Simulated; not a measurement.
# Sn3Ho, PBE: a self-consistent calculation at fixed positions

Program: an electronic-structure code (development build), plane waves with its own PAW datasets. The cell is a known structure type with other elements put in, at an estimated volume. It was generated, and needn't be a real material.

## Input

Lengths are in Å, energies in eV and positions fractional. Keys for the starting density, mixing and convergence are left out.

```yaml
crystal:
  lattice:
    - [4.622509, 0.0, 0.0]
    - [0.0, 4.622509, 0.0]
    - [0.0, 0.0, 4.622509]
  atoms:
    - { symbol: Sn, position: [0.0, 0.5, 0.5] }
    - { symbol: Sn, position: [0.5, 0.0, 0.5] }
    - { symbol: Sn, position: [0.5, 0.5, 0.0] }
    - { symbol: Ho, position: [0.0, 0.0, 0.0] }
kpoints:
  mp_grid: { grid: [4, 4, 4], shift: [0.0, 0.0, 0.0] }
magnetization:
  spin_polarized: false
scf:
  occupations: { method: methfessel_paxton, width: 0.0553 }
  lower_state_search: "off"
hamiltonian:
  pseudopotentials: { kind: paw }
  xc: pbe
basis:
  ecutwfc: 420
```

## Result

- Free energy: -29391.2102 eV per cell, -7347.8025 eV per atom (its zero depends on the PAW datasets)
- Energy extrapolated to zero smearing: -29391.2102 eV per cell
- Valence electrons: 63
- k-points at the start of the run: 10
- Spin: not polarised

Electrons near each atom are the smooth valence density's integral over a sphere (radii in Å: Sn 1.40, Ho 1.40). The spheres may overlap, only waves up to 11 Å⁻¹ are summed, and the values aren't ionic charges.

| Atom | Electrons |
|---|---|
| Sn 1 | 12.25 |
| Sn 2 | 12.25 |
| Sn 3 | 12.25 |
| Ho 4 | 19.03 |

Long-wave Fourier components of the smooth valence density, as its integral over the cell times exp(-iG·r), in electrons:

| h k l | d, Å | Re | Im |
|---|---|---|---|
| 0 0 1 | 4.622 | 6.20 | 0.00 |
| 0 1 0 | 4.622 | 6.20 | 0.00 |
| 1 0 0 | 4.622 | 6.20 | 0.00 |
| 0 1 1 | 3.269 | 5.57 | 0.00 |
| 0 1 -1 | 3.269 | 5.57 | 0.00 |
| 1 0 1 | 3.269 | 5.57 | 0.00 |
| 1 0 -1 | 3.269 | 5.57 | 0.00 |
| 1 1 0 | 3.269 | 5.57 | 0.00 |
| 1 -1 0 | 3.269 | 5.57 | 0.00 |
| 1 1 1 | 2.669 | 34.3 | 0.00 |
| 1 1 -1 | 2.669 | 34.3 | 0.00 |
| 1 -1 1 | 2.669 | 34.3 | 0.00 |
| 1 -1 -1 | 2.669 | 34.3 | 0.00 |
| 0 0 2 | 2.311 | 29.7 | 0.00 |

This state isn't known to be the ground state.
